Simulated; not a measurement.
# Cl12Cu8Cs4, PBE: a self-consistent calculation at fixed positions

Program: an electronic-structure code (development build), plane waves with its own PAW datasets. The cell is disordered. It was generated, and needn't be a real material.

## Input

Lengths are in Å, energies in eV and positions fractional. Keys for the starting density, mixing and convergence are left out.

```yaml
crystal:
  lattice:
    - [9.700663, -1.43381, -1.250298]
    - [0.630038, 8.382846, -0.269311]
    - [-0.845168, 0.496607, 8.214484]
  atoms:
    - { symbol: Cl, position: [0.39725, 0.570517, 0.560355] }
    - { symbol: Cl, position: [0.734619, 0.170794, 0.147218] }
    - { symbol: Cl, position: [0.945856, 0.749014, 0.873997] }
    - { symbol: Cl, position: [0.151027, 0.680743, 0.529031] }
    - { symbol: Cl, position: [0.129999, 0.537072, 0.976343] }
    - { symbol: Cl, position: [0.825354, 0.351143, 0.84748] }
    - { symbol: Cl, position: [0.290436, 0.828583, 0.767128] }
    - { symbol: Cl, position: [0.130672, 0.926199, 0.044632] }
    - { symbol: Cu, position: [0.959048, 0.174625, 0.486888] }
    - { symbol: Cu, position: [0.263795, 0.405252, 0.260953] }
    - { symbol: Cu, position: [0.262391, 0.173073, 0.520276] }
    - { symbol: Cu, position: [0.859435, 0.041829, 0.848407] }
    - { symbol: Cu, position: [0.673198, 0.659654, 0.801191] }
    - { symbol: Cu, position: [0.031951, 0.172614, 0.161542] }
    - { symbol: Cu, position: [0.865194, 0.851077, 0.541544] }
    - { symbol: Cu, position: [0.951452, 0.529976, 0.652235] }
    - { symbol: Cs, position: [0.492579, 0.704705, 0.126623] }
    - { symbol: Cs, position: [0.389766, 0.180177, 0.96644] }
    - { symbol: Cs, position: [0.60664, 0.295779, 0.469897] }
    - { symbol: Cs, position: [0.892961, 0.541481, 0.212482] }
    - { symbol: Cl, position: [0.20635, 0.725623, 0.260094] }
    - { symbol: Cl, position: [0.241202, 0.488494, 0.746245] }
    - { symbol: Cl, position: [0.053221, 0.266492, 0.804556] }
    - { symbol: Cl, position: [0.348765, 0.881737, 0.495178] }
kpoints:
  mp_grid: { grid: [2, 2, 3], shift: [0.5, 0.5, 0.5] }
magnetization:
  spin_polarized: false
scf:
  occupations: { method: fermi_dirac }
  lower_state_search: "off"
hamiltonian:
  pseudopotentials: { kind: paw }
  xc: pbe
basis:
  ecutwfc: 420
```

## Result

- Free energy: -88631.9599 eV per cell, -3692.9983 eV per atom (its zero depends on the PAW datasets)
- Energy extrapolated to zero smearing: -88631.7657 eV per cell
- Valence electrons: 272
- k-points at the start of the run: 6
- Spin: not polarised

Electrons near each atom are the smooth valence density's integral over a sphere (radii in Å: Cl 1.28, Cu 1.40, Cs 1.40). The spheres may overlap, only waves up to 11 Å⁻¹ are summed, and the values aren't ionic charges.

| Atom | Electrons |
|---|---|
| Cl 1 | 6.16 |
| Cl 2 | 6.16 |
| Cl 3 | 6.16 |
| Cl 4 | 6.24 |
| Cl 5 | 6.18 |
| Cl 6 | 6.19 |
| Cl 7 | 6.21 |
| Cl 8 | 6.19 |
| Cu 9 | 17.97 |
| Cu 10 | 18.03 |
| Cu 11 | 17.94 |
| Cu 12 | 17.96 |
| Cu 13 | 17.91 |
| Cu 14 | 17.94 |
| Cu 15 | 17.98 |
| Cu 16 | 18.05 |
| Cs 17 | 6.67 |
| Cs 18 | 6.69 |
| Cs 19 | 6.68 |
| Cs 20 | 6.70 |
| Cl 21 | 6.20 |
| Cl 22 | 6.20 |
| Cl 23 | 6.21 |
| Cl 24 | 6.18 |

Long-wave Fourier components of the smooth valence density, as its integral over the cell times exp(-iG·r), in electrons:

| h k l | d, Å | Re | Im |
|---|---|---|---|
| 1 0 0 | 9.590 | 70.9 | -12.6 |
| 0 1 0 | 8.392 | -7.32 | -16.9 |
| 0 0 1 | 8.042 | -24.5 | 26.0 |
| 1 0 -1 | 7.023 | 30.6 | 2.89 |
| 1 -1 0 | 6.526 | 32.6 | 34.3 |
| 1 1 0 | 6.124 | -3.92 | -7.78 |
| 0 1 1 | 5.820 | -32.0 | 0.61 |
| 0 1 -1 | 5.792 | 32.1 | 6.93 |
| 1 0 1 | 5.556 | -45.4 | 23.5 |
| 1 -1 -1 | 5.527 | -22.4 | 9.70 |
| 1 1 -1 | 5.255 | 8.68 | 7.81 |
| 2 0 0 | 4.795 | -12.8 | 39.6 |
| 1 -1 1 | 4.706 | 7.54 | 9.64 |
| 2 0 -1 | 4.621 | 25.6 | -27.9 |

This state isn't known to be the ground state.
